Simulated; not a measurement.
# Rh2Ge2Sm, PBE: a self-consistent calculation at fixed positions

Program: an electronic-structure code (development build), plane waves with its own PAW datasets. The cell matches entry 1537994 of the Crystallography Open Database, at 0.994 times its volume per atom.

## Input

Lengths are in Å, energies in eV and positions fractional. Keys for the starting density, mixing and convergence are left out.

```yaml
crystal:
  lattice:
    - [0.0, 4.117039, 0.0]
    - [4.117039, 0.0, 0.0]
    - [2.058519, 2.058519, -5.173739]
  atoms:
    - { symbol: Rh, position: [0.75, 0.25, 0.5] }
    - { symbol: Rh, position: [0.25, 0.75, 0.5] }
    - { symbol: Ge, position: [0.375, 0.375, 0.25] }
    - { symbol: Ge, position: [0.625, 0.625, 0.75] }
    - { symbol: Sm, position: [0.0, 0.0, 0.0] }
kpoints:
  mp_grid: { grid: [5, 5, 4], shift: [0.0, 0.0, 0.5] }
magnetization:
  spin_polarized: false
scf:
  occupations: { method: fermi_dirac }
  lower_state_search: "off"
hamiltonian:
  pseudopotentials: { kind: paw }
  xc: pbe
basis:
  ecutwfc: 420
```

## Result

- Free energy: -29640.1170 eV per cell, -5928.0234 eV per atom (its zero depends on the PAW datasets)
- Energy extrapolated to zero smearing: -29639.6933 eV per cell
- Valence electrons: 78
- k-points at the start of the run: 30
- Spin: not polarised

Electrons near each atom are the smooth valence density's integral over a sphere (radii in Å: Rh 1.40, Ge 1.40, Sm 1.40). The spheres may overlap, only waves up to 11 Å⁻¹ are summed, and the values aren't ionic charges.

| Atom | Electrons |
|---|---|
| Rh 1 | 16.48 |
| Rh 2 | 16.48 |
| Ge 3 | 13.44 |
| Ge 4 | 13.44 |
| Sm 5 | 13.78 |

Long-wave Fourier components of the smooth valence density, as its integral over the cell times exp(-iG·r), in electrons:

| h k l | d, Å | Re | Im |
|---|---|---|---|
| 0 0 1 | 5.174 | -16.3 | 0.00 |
| 0 1 0 | 3.825 | -4.83 | 0.00 |
| 0 1 1 | 3.825 | -4.83 | 0.00 |
| 1 0 0 | 3.825 | -4.83 | 0.00 |
| 1 0 1 | 3.825 | -4.83 | 0.00 |
| 1 1 1 | 2.911 | 6.46 | 0.00 |
| 1 -1 0 | 2.911 | 6.46 | 0.00 |
| 0 1 2 | 2.644 | 20.2 | 0.00 |
| 1 0 2 | 2.644 | 20.2 | 0.00 |
| 1 0 -1 | 2.644 | 20.2 | 0.00 |
| 0 1 -1 | 2.644 | 20.2 | 0.00 |
| 0 0 2 | 2.587 | 8.13 | 0.00 |
| 1 1 0 | 2.537 | 25.4 | 0.00 |
| 1 1 2 | 2.537 | 25.4 | 0.00 |

This state isn't known to be the ground state.
